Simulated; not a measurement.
# CaGe2, a composed functional: a self-consistent calculation at fixed positions

Program: an electronic-structure code (development build), plane waves with its own PAW datasets. The cell is a known structure type with other elements put in, then strained and with its atoms displaced. It was generated, and needn't be a real material.

## Input

Lengths are in Å, energies in eV and positions fractional. Keys for the starting density, mixing and convergence are left out.

```yaml
crystal:
  lattice:
    - [1.876514, 3.248098, -0.000997]
    - [-1.860737, 3.23899, 0.005973]
    - [-0.010829, 0.004463, 5.827405]
  atoms:
    - { symbol: Ca, position: [0.993882, 0.998936, 0.008447] }
    - { symbol: Ge, position: [0.31736, 0.345825, 0.246795] }
    - { symbol: Ge, position: [0.685355, 0.669274, 0.742365] }
kpoints:
  mp_grid: { grid: [4, 4, 2], shift: [0, 0, 0] }
magnetization:
  spin_polarized: false
scf:
  occupations: { method: fermi_dirac }
hamiltonian:
  pseudopotentials: { kind: paw }
  xc: { exchange: pbe, correlation: pbe, exx: { coeff: 0.213 } }
basis:
  ecutwfc: 420
```

## Result

The hybrid ran on the mesh above. Its free energy and density were then corrected to a 6×6×3 mesh, by adding the change that a PBE run showed between the two meshes.

- Free energy: -10405.1299 eV per cell, -3468.3766 eV per atom (its zero depends on the PAW datasets)
- Valence electrons: 38
- k-points at the start of the run: 20
- Spin: not polarised

Electrons near each atom are the smooth valence density's integral over a sphere (radii in Å: Ca 1.40, Ge 1.40). The spheres may overlap, only waves up to 11 Å⁻¹ are summed, and the values aren't ionic charges.

| Atom | Electrons |
|---|---|
| Ca 1 | 9.03 |
| Ge 2 | 12.79 |
| Ge 3 | 12.70 |

Long-wave Fourier components of the smooth valence density, as its integral over the cell times exp(-iG·r), in electrons:

| h k l | d, Å | Re | Im |
|---|---|---|---|
| 0 0 1 | 5.827 | 7.92 | -0.46 |
| 1 0 0 | 3.245 | -2.11 | 0.30 |
| 1 1 0 | 3.244 | -5.36 | 0.92 |
| 0 1 0 | 3.232 | -4.60 | 0.54 |
| 0 0 2 | 2.914 | -13.3 | -1.88 |
| 1 0 -1 | 2.838 | 22.3 | -0.25 |
| 1 1 1 | 2.836 | 20.6 | -0.38 |
| 1 1 -1 | 2.832 | -9.78 | 1.89 |
| 1 0 1 | 2.832 | -11.6 | -0.51 |
| 0 1 1 | 2.831 | -10.3 | -0.03 |
| 0 1 -1 | 2.821 | 21.0 | -0.99 |
| 1 0 -2 | 2.171 | 10.0 | 0.12 |
| 1 1 2 | 2.169 | 12.5 | -0.16 |
| 0 1 2 | 2.168 | 12.5 | -0.23 |

This state isn't known to be the ground state.
